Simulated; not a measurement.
# TeBiSi2W, PBE: a self-consistent calculation at fixed positions

Program: an electronic-structure code (development build), plane waves with its own PAW datasets. The cell is a stack of two films. It was generated, and needn't be a real material.

## Input

Lengths are in Å, energies in eV and positions fractional. Keys for the starting density, mixing and convergence are left out.

```yaml
crystal:
  lattice:
    - [3.968555, 0.081514, 0.169665]
    - [2.070019, 4.363347, 0.042215]
    - [0.304336, -0.072676, 6.839454]
  atoms:
    - { symbol: Te, position: [0.900581, 0.157432, 0.162833] }
    - { symbol: Bi, position: [0.561121, 0.860472, 0.451651] }
    - { symbol: Si, position: [0.192355, 0.497762, 0.695147] }
    - { symbol: Si, position: [0.618899, 0.656185, 0.926256] }
    - { symbol: W, position: [0.943244, 0.059015, 0.816363] }
kpoints:
  mp_grid: { grid: [5, 4, 3], shift: [0.0, 0.0, 0.0] }
magnetization:
  spin_polarized: false
scf:
  occupations: { method: fermi_dirac }
  lower_state_search: "off"
hamiltonian:
  pseudopotentials: { kind: paw }
  xc: pbe
basis:
  ecutwfc: 420
```

## Result

- Free energy: -31030.0781 eV per cell, -6206.0156 eV per atom (its zero depends on the PAW datasets)
- Energy extrapolated to zero smearing: -31030.0252 eV per cell
- Valence electrons: 53
- k-points at the start of the run: 31
- Spin: not polarised

Electrons near each atom are the smooth valence density's integral over a sphere (radii in Å: Te 1.40, Bi 1.40, Si 1.40, W 1.40). The spheres may overlap, only waves up to 11 Å⁻¹ are summed, and the values aren't ionic charges.

| Atom | Electrons |
|---|---|
| Te 1 | 14.30 |
| Bi 2 | 12.77 |
| Si 3 | 3.31 |
| Si 4 | 3.32 |
| W 5 | 12.50 |

Long-wave Fourier components of the smooth valence density, as its integral over the cell times exp(-iG·r), in electrons:

| h k l | d, Å | Re | Im |
|---|---|---|---|
| 0 0 1 | 6.819 | 1.70 | -0.45 |
| 0 1 0 | 4.319 | 19.4 | -3.76 |
| 0 1 -1 | 3.688 | 3.79 | -10.5 |
| 1 1 0 | 3.654 | 9.87 | -8.59 |
| 0 1 1 | 3.611 | -2.78 | -12.9 |
| 1 0 0 | 3.540 | 7.68 | 12.3 |
| 0 0 2 | 3.409 | -3.28 | 2.39 |
| 1 1 1 | 3.321 | 10.8 | 1.46 |
| 1 0 1 | 3.261 | 18.1 | 4.65 |
| 1 1 -1 | 3.129 | 19.3 | -0.47 |
| 1 0 -1 | 3.035 | 9.15 | 0.02 |
| 0 1 -2 | 2.707 | 6.05 | 6.54 |
| 0 1 2 | 2.647 | -9.94 | 12.1 |
| 1 1 2 | 2.586 | -12.0 | -7.42 |

This state isn't known to be the ground state.
